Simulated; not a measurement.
# ScF6Cs2K, r2SCAN: a self-consistent calculation at fixed positions

Program: an electronic-structure code (development build), plane waves with its own PAW datasets. The cell is a known structure type with other elements put in, then strained and with its atoms displaced. It was generated, and needn't be a real material.

## Input

Lengths are in Å, energies in eV and positions fractional. Keys for the starting density, mixing and convergence are left out.

```yaml
crystal:
  lattice:
    - [-0.059423, 6.592585, 0.024598]
    - [6.482658, -0.059423, -0.079497]
    - [3.267912, 3.249163, -4.62125]
  atoms:
    - { symbol: Sc, position: [0.003785, 0.010201, 0.982955] }
    - { symbol: F, position: [0.247664, 0.218912, 0.519084] }
    - { symbol: F, position: [0.808732, 0.775703, 0.465494] }
    - { symbol: F, position: [0.268018, 0.172706, 0.008003] }
    - { symbol: F, position: [0.227869, 0.79963, 0.000117] }
    - { symbol: F, position: [0.712517, 0.76025, 0.020562] }
    - { symbol: F, position: [0.813867, 0.265803, 0.965761] }
    - { symbol: Cs, position: [0.233573, 0.76576, 0.488407] }
    - { symbol: Cs, position: [0.757361, 0.248387, 0.474605] }
    - { symbol: K, position: [0.493257, 0.516543, 0.030806] }
kpoints:
  mp_grid: { grid: [4, 4, 4], shift: [0.5, 0.0, 0.5] }
magnetization:
  spin_polarized: false
scf:
  occupations: { method: cold, width: 0.0571 }
  lower_state_search: "off"
hamiltonian:
  pseudopotentials: { kind: paw }
  xc: r2scan
basis:
  ecutwfc: 500
```

## Result

- Free energy: -19930.0511 eV per cell, -1993.0051 eV per atom (its zero depends on the PAW datasets)
- Energy extrapolated to zero smearing: -19930.0511 eV per cell
- Valence electrons: 80
- k-points at the start of the run: 32
- Spin: not polarised

Electrons near each atom are the smooth valence density's integral over a sphere (radii in Å: Sc 1.40, F 0.96, Cs 1.40, K 1.40). The spheres may overlap, only waves up to 11 Å⁻¹ are summed, and the values aren't ionic charges.

| Atom | Electrons |
|---|---|
| Sc 1 | 9.54 |
| F 2 | 6.73 |
| F 3 | 6.71 |
| F 4 | 6.72 |
| F 5 | 6.74 |
| F 6 | 6.74 |
| F 7 | 6.72 |
| Cs 8 | 6.70 |
| Cs 9 | 6.68 |
| K 10 | 8.08 |

Long-wave Fourier components of the smooth valence density, as its integral over the cell times exp(-iG·r), in electrons:

| h k l | d, Å | Re | Im |
|---|---|---|---|
| 1 0 0 | 5.374 | 5.98 | -1.56 |
| 0 1 1 | 5.357 | 7.26 | 2.53 |
| 1 0 1 | 5.337 | 1.06 | 1.72 |
| 0 1 0 | 5.235 | 9.28 | 0.72 |
| 1 -1 0 | 4.663 | 16.3 | -4.65 |
| 0 0 1 | 4.593 | 16.8 | -2.08 |
| 1 1 1 | 4.580 | 16.4 | -9.30 |
| 1 -1 -1 | 3.310 | 7.73 | 3.57 |
| 2 0 1 | 3.296 | 8.39 | -1.18 |
| 1 1 2 | 3.263 | 6.82 | -1.77 |
| 0 2 1 | 3.240 | 10.2 | -0.97 |
| 1 -1 1 | 3.236 | 6.73 | -0.88 |
| 1 1 0 | 3.223 | 7.84 | -6.15 |
| 2 -1 0 | 2.831 | -10.6 | -0.79 |

This state isn't known to be the ground state.
